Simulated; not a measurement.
# Pb2Br3S2, r2SCAN with spin-orbit coupling: a self-consistent calculation at fixed positions

Program: an electronic-structure code (development build), plane waves with its own PAW datasets. The cell is a known structure type with other elements put in, then strained and with its atoms displaced. It was generated, and needn't be a real material.

## Input

Lengths are in Å, energies in eV and positions fractional. Keys for the starting density, mixing and convergence are left out.

```yaml
crystal:
  lattice:
    - [3.169812, -1.817484, -5.16186]
    - [-0.00459, 3.657693, -5.172701]
    - [3.168308, 1.811316, 5.16312]
  atoms:
    - { symbol: Pb, position: [0.953398, 0.080322, 0.018674] }
    - { symbol: Pb, position: [0.47713, 0.532814, 0.508291] }
    - { symbol: Br, position: [0.517564, 0.995361, 0.461416] }
    - { symbol: Br, position: [0.006587, 0.517264, 0.5045] }
    - { symbol: Br, position: [0.012326, 0.982743, 0.47677] }
    - { symbol: S, position: [0.227206, 0.376193, 0.853041] }
    - { symbol: S, position: [0.708233, 0.763314, 0.187891] }
kpoints:
  mp_grid: { grid: [4, 4, 4], shift: [0.5, 0.5, 0.0] }
magnetization:
  noncollinear: true
  spin_orbit: true
scf:
  occupations: { method: gaussian, width: 0.0585 }
hamiltonian:
  pseudopotentials: { kind: paw_fr }
  xc: r2scan
basis:
  ecutwfc: 500
```

## Result

- Free energy: -33950.7197 eV per cell, -4850.1028 eV per atom (its zero depends on the PAW datasets)
- Energy extrapolated to zero smearing: -33950.7159 eV per cell
- Valence electrons: 61
- k-points at the start of the run: 32
- Spin: spinor wavefunctions, with every site's spin moment under 0.01 μB

Electrons near each atom are the smooth valence density's integral over a sphere (radii in Å: Pb 1.40, Br 1.40, S 1.32). The spheres may overlap, only waves up to 11 Å⁻¹ are summed, and the values aren't ionic charges.

| Atom | Electrons |
|---|---|
| Pb 1 | 11.88 |
| Pb 2 | 11.91 |
| Br 3 | 6.34 |
| Br 4 | 6.28 |
| Br 5 | 6.23 |
| S 6 | 5.17 |
| S 7 | 5.48 |

Long-wave Fourier components of the smooth valence density, as its integral over the cell times exp(-iG·r), in electrons:

| h k l | d, Å | Re | Im |
|---|---|---|---|
| 1 0 0 | 5.171 | 4.26 | 1.30 |
| 0 1 0 | 5.166 | 1.06 | -0.51 |
| 1 1 -1 | 5.166 | 3.77 | -2.34 |
| 0 0 1 | 5.164 | -10.6 | -3.01 |
| 0 1 -1 | 4.484 | 7.09 | -2.16 |
| 1 1 0 | 4.478 | 8.29 | 0.21 |
| 1 0 -1 | 4.462 | 7.38 | 3.08 |
| 1 0 1 | 3.169 | 17.0 | 2.76 |
| 1 2 -1 | 3.168 | 15.5 | -9.08 |
| 1 -1 0 | 3.164 | 14.1 | 11.2 |
| 2 1 -1 | 3.162 | 18.2 | 4.55 |
| 1 1 -2 | 3.161 | 17.5 | 1.84 |
| 0 1 1 | 3.159 | 14.0 | -10.5 |
| 1 -1 1 | 2.704 | 1.82 | 3.26 |

This state isn't known to be the ground state.
